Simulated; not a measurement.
# O2Tl2Hg, LDA: a self-consistent calculation at fixed positions

Program: an electronic-structure code (development build), plane waves with its own PAW datasets. The cell is a known structure type with other elements put in, at an estimated volume. It was generated, and needn't be a real material.

## Input

Lengths are in Å, energies in eV and positions fractional. Keys for the starting density, mixing and convergence are left out.

```yaml
crystal:
  lattice:
    - [0.0, 3.791273, 0.0]
    - [3.791273, 0.0, 0.0]
    - [1.895636, 1.895636, -6.513094]
  atoms:
    - { symbol: O, position: [0.138, 0.138, 0.724] }
    - { symbol: O, position: [0.862, 0.862, 0.276] }
    - { symbol: Tl, position: [0.338, 0.338, 0.324] }
    - { symbol: Tl, position: [0.662, 0.662, 0.676] }
    - { symbol: Hg, position: [0.0, 0.0, 0.0] }
kpoints:
  mp_grid: { grid: [5, 5, 3], shift: [0.0, 0.0, 0.0] }
magnetization:
  spin_polarized: false
scf:
  occupations: { method: fermi_dirac, width: 0.0385 }
  lower_state_search: "off"
hamiltonian:
  pseudopotentials: { kind: paw }
  xc: lda
basis:
  ecutwfc: 420
```

## Result

- Free energy: -36921.9360 eV per cell, -7384.3872 eV per atom (its zero depends on the PAW datasets)
- Energy extrapolated to zero smearing: -36921.9351 eV per cell
- Valence electrons: 58
- k-points at the start of the run: 24
- Spin: not polarised

Electrons near each atom are the smooth valence density's integral over a sphere (radii in Å: O 0.95, Tl 1.40, Hg 1.40). The spheres may overlap, only waves up to 11 Å⁻¹ are summed, and the values aren't ionic charges.

| Atom | Electrons |
|---|---|
| O 1 | 5.71 |
| O 2 | 5.71 |
| Tl 3 | 11.22 |
| Tl 4 | 11.22 |
| Hg 5 | 19.51 |

Long-wave Fourier components of the smooth valence density, as its integral over the cell times exp(-iG·r), in electrons:

| h k l | d, Å | Re | Im |
|---|---|---|---|
| 0 0 1 | 6.513 | 5.94 | 0.00 |
| 0 1 0 | 3.640 | 12.0 | 0.00 |
| 0 1 1 | 3.640 | 12.0 | 0.00 |
| 1 0 0 | 3.640 | 12.0 | 0.00 |
| 1 0 1 | 3.640 | 12.0 | 0.00 |
| 0 0 2 | 3.256 | -4.85 | 0.00 |
| 0 1 -1 | 2.856 | 17.5 | 0.00 |
| 1 0 -1 | 2.856 | 17.5 | 0.00 |
| 0 1 2 | 2.856 | 17.5 | 0.00 |
| 1 0 2 | 2.856 | 17.5 | 0.00 |
| 1 1 1 | 2.681 | 31.6 | 0.00 |
| 1 -1 0 | 2.681 | 31.6 | 0.00 |
| 1 1 0 | 2.479 | 4.18 | 0.00 |
| 1 1 2 | 2.479 | 4.18 | 0.00 |

This state isn't known to be the ground state.
